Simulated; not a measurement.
# O7Rb4Li2V2, PBE +U: a self-consistent calculation at fixed positions

Program: an electronic-structure code (development build), plane waves with its own PAW datasets. The cell is a crystal's, with a point defect. It was generated, and needn't be a real material.

## Input

Lengths are in Å, energies in eV and positions fractional. Keys for the starting density, mixing and convergence are left out.

```yaml
crystal:
  lattice:
    - [6.019717, -0.027387, 0.008745]
    - [3.037112, -6.155356, -0.117973]
    - [-0.0118, -0.165894, -8.103501]
  atoms:
    - { symbol: O, position: [0.112137, 0.285717, 0.721607] }
    - { symbol: O, position: [0.883643, 0.721349, 0.212324] }
    - { symbol: O, position: [0.605779, 0.316748, 0.701263] }
    - { symbol: O, position: [0.404624, 0.719554, 0.211658] }
    - { symbol: Rb, position: [0.400025, 0.212793, 0.02793] }
    - { symbol: Rb, position: [0.609147, 0.803012, 0.55756] }
    - { symbol: O, position: [0.368169, 0.263384, 0.407146] }
    - { symbol: Li, position: [0.812709, 0.379903, 0.822601] }
    - { symbol: Li, position: [0.228814, 0.593504, 0.326917] }
    - { symbol: O, position: [0.157921, 0.671846, 0.580492] }
    - { symbol: O, position: [0.833138, 0.320361, 0.075544] }
    - { symbol: Rb, position: [0.93075, 0.133255, 0.406031] }
    - { symbol: Rb, position: [0.052624, 0.884657, 0.909229] }
    - { symbol: V, position: [0.317249, 0.370028, 0.613033] }
    - { symbol: V, position: [0.68697, 0.616234, 0.11416] }
kpoints:
  mp_grid: { grid: [4, 3, 3], shift: [0.5, 0.0, 0.5] }
magnetization:
  spin_polarized: false
scf:
  occupations: { method: fermi_dirac }
  lower_state_search: "off"
hamiltonian:
  pseudopotentials: { kind: paw }
  xc: pbe
  hubbard:
    projectors: all-electron-ortho-atomic
    sites: [{ species: V, l: d, u_eff: 1.91 }]
basis:
  ecutwfc: 420
```

## Result

- Free energy: -23283.9787 eV per cell, -1552.2652 eV per atom (its zero depends on the PAW datasets)
- Energy extrapolated to zero smearing: -23283.9721 eV per cell
- Valence electrons: 110
- k-points at the start of the run: 18
- Spin: not polarised

Electrons near each atom are the smooth valence density's integral over a sphere (radii in Å: O 0.95, Rb 1.40, Li 1.40, V 1.40). The spheres may overlap, only waves up to 11 Å⁻¹ are summed, and the values aren't ionic charges.

| Atom | Electrons |
|---|---|
| O 1 | 5.65 |
| O 2 | 5.59 |
| O 3 | 5.68 |
| O 4 | 5.68 |
| Rb 5 | 7.46 |
| Rb 6 | 7.45 |
| O 7 | 5.60 |
| Li 8 | 3.83 |
| Li 9 | 3.35 |
| O 10 | 5.58 |
| O 11 | 5.60 |
| Rb 12 | 7.46 |
| Rb 13 | 7.46 |
| V 14 | 13.73 |
| V 15 | 13.26 |

Eigenvalues of the Hubbard occupation matrices (for one spin):

- V 14 3d: 0.30 0.30 0.35 0.35 0.36
- V 15 3d: 0.20 0.20 0.31 0.32 0.69

Long-wave Fourier components of the smooth valence density, as its integral over the cell times exp(-iG·r), in electrons:

| h k l | d, Å | Re | Im |
|---|---|---|---|
| 0 0 1 | 8.099 | -4.39 | -2.00 |
| 0 1 0 | 6.138 | -17.3 | -7.09 |
| 1 1 0 | 5.424 | -2.15 | 3.53 |
| 1 0 0 | 5.385 | -4.04 | -2.50 |
| 0 1 1 | 4.990 | 17.7 | 6.59 |
| 0 1 -1 | 4.799 | -16.3 | 6.48 |
| 1 1 1 | 4.538 | -7.93 | -16.4 |
| 1 0 -1 | 4.527 | -8.43 | 14.3 |
| 1 1 -1 | 4.476 | 14.7 | -18.3 |
| 1 0 1 | 4.442 | 15.3 | 18.7 |
| 0 0 2 | 4.049 | 3.63 | -24.6 |
| 0 1 2 | 3.445 | 13.0 | 17.1 |
| 1 2 0 | 3.398 | 12.4 | 1.94 |
| 1 -1 0 | 3.370 | 16.3 | -2.83 |

This state isn't known to be the ground state.
